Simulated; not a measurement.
# Se2O6Pb, revPBE: a self-consistent calculation at fixed positions

Program: an electronic-structure code (development build), plane waves with its own PAW datasets. The cell is a known structure type with other elements put in, at an estimated volume. It was generated, and needn't be a real material.

## Input

Lengths are in Å, energies in eV and positions fractional. Keys for the starting density, mixing and convergence are left out.

```yaml
crystal:
  lattice:
    - [2.595205, 4.495024, 0.0]
    - [-2.595205, 4.495024, 0.0]
    - [0.0, 0.0, 5.265846]
  atoms:
    - { symbol: Se, position: [0.6667, 0.6666, 0.5] }
    - { symbol: O, position: [0.38, 0.62, 0.29] }
    - { symbol: O, position: [0.0, 0.38, 0.29] }
    - { symbol: O, position: [0.62, 0.0, 0.29] }
    - { symbol: O, position: [0.0, 0.62, 0.71] }
    - { symbol: O, position: [0.62, 0.38, 0.71] }
    - { symbol: O, position: [0.38, 0.0, 0.71] }
    - { symbol: Pb, position: [0.0, 0.0, 0.0] }
    - { symbol: Se, position: [0.3333, 0.3334, 0.5] }
kpoints:
  mp_grid: { grid: [4, 4, 4], shift: [0.0, 0.0, 0.5] }
magnetization:
  spin_polarized: false
scf:
  occupations: { method: fermi_dirac }
  lower_state_search: "off"
hamiltonian:
  pseudopotentials: { kind: paw }
  xc: revpbe
basis:
  ecutwfc: 420
```

## Result

- Free energy: -26266.0432 eV per cell, -2918.4492 eV per atom (its zero depends on the PAW datasets)
- Energy extrapolated to zero smearing: -26265.9555 eV per cell
- Valence electrons: 82
- k-points at the start of the run: 20
- Spin: not polarised

Electrons near each atom are the smooth valence density's integral over a sphere (radii in Å: Se 1.40, O 0.95, Pb 1.40). The spheres may overlap, only waves up to 11 Å⁻¹ are summed, and the values aren't ionic charges.

| Atom | Electrons |
|---|---|
| Se 1 | 15.77 |
| O 2 | 5.65 |
| O 3 | 5.65 |
| O 4 | 5.64 |
| O 5 | 5.65 |
| O 6 | 5.65 |
| O 7 | 5.64 |
| Pb 8 | 11.81 |
| Se 9 | 15.77 |

Long-wave Fourier components of the smooth valence density, as its integral over the cell times exp(-iG·r), in electrons:

| h k l | d, Å | Re | Im |
|---|---|---|---|
| 0 0 1 | 5.266 | -24.3 | 0.00 |
| 0 1 0 | 4.495 | -7.56 | 0.00 |
| 1 0 0 | 4.495 | -7.54 | 0.00 |
| 1 1 0 | 4.495 | -7.54 | 0.00 |
| 0 1 1 | 3.419 | 20.8 | 0.00 |
| 0 1 -1 | 3.419 | 20.8 | 0.00 |
| 1 0 1 | 3.419 | 20.8 | 0.00 |
| 1 0 -1 | 3.419 | 20.8 | 0.00 |
| 1 1 1 | 3.419 | 20.8 | 0.00 |
| 1 1 -1 | 3.419 | 20.8 | 0.00 |
| 0 0 2 | 2.633 | 4.81 | 0.00 |
| 1 -1 0 | 2.595 | 14.4 | 0.00 |
| 1 2 0 | 2.595 | 14.4 | 0.00 |
| 2 1 0 | 2.595 | 14.4 | 0.00 |

This state isn't known to be the ground state.
